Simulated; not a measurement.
# Ga2Os3Er, r2SCAN: a self-consistent calculation at fixed positions

Program: an electronic-structure code (development build), plane waves with its own PAW datasets. The cell is a known structure type with other elements put in, at an estimated volume. It was generated, and needn't be a real material.

## Input

Lengths are in Å, energies in eV and positions fractional. Keys for the starting density, mixing and convergence are left out.

```yaml
crystal:
  lattice:
    - [2.98481, 5.169841, 0.0]
    - [-2.98481, 5.169841, 0.0]
    - [0.0, 0.0, 3.294374]
  atoms:
    - { symbol: Ga, position: [0.3333, 0.3334, 0.0] }
    - { symbol: Ga, position: [0.6666, 0.6667, 0.0] }
    - { symbol: Os, position: [0.5, 0.5, 0.5] }
    - { symbol: Os, position: [0.5, 0.0, 0.5] }
    - { symbol: Os, position: [0.0, 0.5, 0.5] }
    - { symbol: Er, position: [0.0, 0.0, 0.0] }
kpoints:
  mp_grid: { grid: [4, 4, 6], shift: [0.0, 0.0, 0.5] }
magnetization:
  spin_polarized: false
scf:
  occupations: { method: fermi_dirac }
  lower_state_search: standard
hamiltonian:
  pseudopotentials: { kind: paw }
  xc: r2scan
basis:
  ecutwfc: 500
```

## Result

- Free energy: -53868.1327 eV per cell, -8978.0221 eV per atom (its zero depends on the PAW datasets)
- Energy extrapolated to zero smearing: -53867.8844 eV per cell
- Valence electrons: 96
- k-points at the start of the run: 21
- Spin: not polarised

Electrons near each atom are the smooth valence density's integral over a sphere (radii in Å: Ga 1.40, Os 1.40, Er 1.40). The spheres may overlap, only waves up to 11 Å⁻¹ are summed, and the values aren't ionic charges.

| Atom | Electrons |
|---|---|
| Ga 1 | 13.26 |
| Ga 2 | 13.26 |
| Os 3 | 15.00 |
| Os 4 | 15.00 |
| Os 5 | 15.00 |
| Er 6 | 19.81 |

Long-wave Fourier components of the smooth valence density, as its integral over the cell times exp(-iG·r), in electrons:

| h k l | d, Å | Re | Im |
|---|---|---|---|
| 1 0 0 | 5.170 | -5.79 | 0.00 |
| 0 1 0 | 5.170 | -5.79 | 0.00 |
| 1 1 0 | 5.170 | -5.79 | 0.00 |
| 0 0 1 | 3.294 | 4.61 | 0.00 |
| 1 -1 0 | 2.985 | 23.4 | 0.01 |
| 1 2 0 | 2.985 | 23.4 | -0.01 |
| 2 1 0 | 2.985 | 23.4 | 0.01 |
| 1 0 1 | 2.778 | 13.4 | 0.00 |
| 1 0 -1 | 2.778 | 13.4 | 0.00 |
| 0 1 1 | 2.778 | 13.4 | 0.00 |
| 0 1 -1 | 2.778 | 13.4 | 0.00 |
| 1 1 1 | 2.778 | 13.4 | 0.00 |
| 1 1 -1 | 2.778 | 13.4 | 0.00 |
| 2 0 0 | 2.585 | 27.6 | -0.01 |

This state isn't known to be the ground state.
